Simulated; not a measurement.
# Mn4Co4Si4, PBE: a self-consistent calculation at fixed positions

Program: an electronic-structure code (development build), plane waves with its own PAW datasets. The cell is strained, with displaced atoms. It was generated, and needn't be a real material.

## Input

Lengths are in Å, energies in eV and positions fractional. Keys for the starting density, mixing and convergence are left out.

```yaml
crystal:
  lattice:
    - [6.188733, -0.022048, -0.082521]
    - [-0.013883, 3.626552, 0.027026]
    - [-0.096589, 0.050238, 7.125158]
  atoms:
    - { symbol: Mn, position: [0.984615, 0.228152, 0.189038] }
    - { symbol: Mn, position: [0.514497, 0.751527, 0.674378] }
    - { symbol: Mn, position: [0.502775, 0.208476, 0.337905] }
    - { symbol: Mn, position: [0.04369, 0.758074, 0.814307] }
    - { symbol: Co, position: [0.193313, 0.264671, 0.562486] }
    - { symbol: Co, position: [0.32826, 0.740146, 0.075994] }
    - { symbol: Co, position: [0.675354, 0.24787, 0.92335] }
    - { symbol: Co, position: [0.805286, 0.756527, 0.420591] }
    - { symbol: Si, position: [0.773582, 0.240973, 0.617969] }
    - { symbol: Si, position: [0.718347, 0.726879, 0.101946] }
    - { symbol: Si, position: [0.258877, 0.234367, 0.876057] }
    - { symbol: Si, position: [0.24959, 0.761198, 0.380811] }
kpoints:
  mp_grid: { grid: [3, 5, 3], shift: [0.0, 0.5, 0.0] }
magnetization:
  spin_polarized: false
scf:
  occupations: { method: fermi_dirac }
  lower_state_search: "off"
hamiltonian:
  pseudopotentials: { kind: paw }
  xc: pbe
basis:
  ecutwfc: 420
```

## Result

- Free energy: -38642.5271 eV per cell, -3220.2106 eV per atom (its zero depends on the PAW datasets)
- Energy extrapolated to zero smearing: -38642.1209 eV per cell
- Valence electrons: 144
- k-points at the start of the run: 23
- Spin: not polarised

Electrons near each atom are the smooth valence density's integral over a sphere (radii in Å: Mn 1.40, Co 1.39, Si 1.40). The spheres may overlap, only waves up to 11 Å⁻¹ are summed, and the values aren't ionic charges.

| Atom | Electrons |
|---|---|
| Mn 1 | 14.32 |
| Mn 2 | 14.48 |
| Mn 3 | 14.58 |
| Mn 4 | 14.59 |
| Co 5 | 17.04 |
| Co 6 | 16.97 |
| Co 7 | 17.02 |
| Co 8 | 16.95 |
| Si 9 | 3.74 |
| Si 10 | 3.79 |
| Si 11 | 3.87 |
| Si 12 | 3.85 |

Long-wave Fourier components of the smooth valence density, as the integral over the cell of the density times exp(-iG·r), in electrons:

| h k l | d, Å | Re | Im |
|---|---|---|---|
| 0 0 1 | 7.123 | -3.30 | -0.74 |
| 1 0 0 | 6.187 | -4.53 | -0.80 |
| 1 0 -1 | 4.734 | -3.31 | 0.17 |
| 1 0 1 | 4.610 | 3.06 | -1.44 |
| 0 1 0 | 3.626 | 4.08 | 0.50 |
| 0 0 2 | 3.561 | 5.64 | 3.23 |
| 0 1 1 | 3.250 | -12.6 | -1.80 |
| 0 1 -1 | 3.213 | 10.8 | 4.71 |
| 1 -1 0 | 3.138 | -2.68 | 3.47 |
| 1 0 -2 | 3.123 | 24.1 | -0.88 |
| 1 1 0 | 3.119 | 1.09 | 0.92 |
| 2 0 0 | 3.094 | 1.50 | -5.69 |
| 1 0 2 | 3.051 | -34.2 | -1.10 |
| 1 -1 -1 | 2.900 | -39.5 | 0.38 |

This state isn't known to be the ground state. Spin polarisation was switched off, and a magnetic state may lie much lower.
